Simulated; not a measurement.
# Pr4As4Br4, a composed functional: a self-consistent calculation at fixed positions

Program: an electronic-structure code (development build), plane waves with its own PAW datasets. The cell is a known structure type with other elements put in, then strained and with its atoms displaced. It was generated, and needn't be a real material.

## Input

Lengths are in Å, energies in eV and positions fractional. Keys for the starting density, mixing and convergence are left out.

```yaml
crystal:
  lattice:
    - [7.592705, 0.055214, 0.089754]
    - [0.029436, 4.196865, 0.074238]
    - [0.117732, 0.182658, 10.287819]
  atoms:
    - { symbol: Pr, position: [0.235638, 0.294727, 0.337583] }
    - { symbol: Pr, position: [0.264839, 0.771294, 0.82858] }
    - { symbol: Pr, position: [0.712255, 0.237565, 0.149515] }
    - { symbol: Pr, position: [0.756402, 0.712146, 0.668543] }
    - { symbol: As, position: [0.089467, 0.206302, 0.038638] }
    - { symbol: As, position: [0.403363, 0.739412, 0.538947] }
    - { symbol: As, position: [0.585256, 0.255899, 0.484182] }
    - { symbol: As, position: [0.893863, 0.824706, 0.987064] }
    - { symbol: Br, position: [0.10663, 0.203329, 0.663135] }
    - { symbol: Br, position: [0.402126, 0.738231, 0.160562] }
    - { symbol: Br, position: [0.613452, 0.286307, 0.85281] }
    - { symbol: Br, position: [0.895581, 0.653364, 0.363218] }
kpoints:
  mp_grid: { grid: [3, 4, 2], shift: [0.0, 0.0, 0.0] }
magnetization:
  spin_polarized: false
scf:
  occupations: { method: gaussian, width: 0.0628 }
  lower_state_search: "off"
hamiltonian:
  pseudopotentials: { kind: paw }
  xc: { exchange: pbe, correlation: lyp }
basis:
  ecutwfc: 420
```

## Result

- Free energy: -58279.6739 eV per cell, -4856.6395 eV per atom (its zero depends on the PAW datasets)
- Energy extrapolated to zero smearing: -58279.5809 eV per cell
- Valence electrons: 140
- k-points at the start of the run: 14
- Spin: not polarised

Electrons near each atom are the smooth valence density's integral over a sphere (radii in Å: Pr 1.40, As 1.40, Br 1.40). The spheres may overlap, only waves up to 11 Å⁻¹ are summed, and the values aren't ionic charges.

| Atom | Electrons |
|---|---|
| Pr 1 | 10.44 |
| Pr 2 | 10.45 |
| Pr 3 | 10.46 |
| Pr 4 | 10.46 |
| As 5 | 14.18 |
| As 6 | 14.14 |
| As 7 | 14.11 |
| As 8 | 14.25 |
| Br 9 | 6.17 |
| Br 10 | 6.17 |
| Br 11 | 6.18 |
| Br 12 | 6.12 |

Long-wave Fourier components of the smooth valence density, as its integral over the cell times exp(-iG·r), in electrons:

| h k l | d, Å | Re | Im |
|---|---|---|---|
| 0 0 1 | 10.281 | 0.41 | 1.18 |
| 1 0 0 | 7.591 | -2.84 | 0.55 |
| 1 0 1 | 6.175 | 30.7 | 1.54 |
| 1 0 -1 | 6.041 | 31.8 | 5.24 |
| 0 0 2 | 5.141 | 24.3 | -7.42 |
| 1 0 2 | 4.302 | 10.1 | 5.92 |
| 1 0 -2 | 4.212 | -9.11 | 3.00 |
| 0 1 0 | 4.195 | 2.40 | -1.29 |
| 0 1 1 | 3.933 | -7.76 | 1.17 |
| 0 1 -1 | 3.837 | 32.6 | -3.83 |
| 2 0 0 | 3.795 | -7.53 | -1.47 |
| 1 1 0 | 3.693 | 8.05 | -1.67 |
| 1 -1 0 | 3.650 | 6.39 | 0.04 |
| 2 0 1 | 3.587 | -1.96 | -3.53 |

This state isn't known to be the ground state.
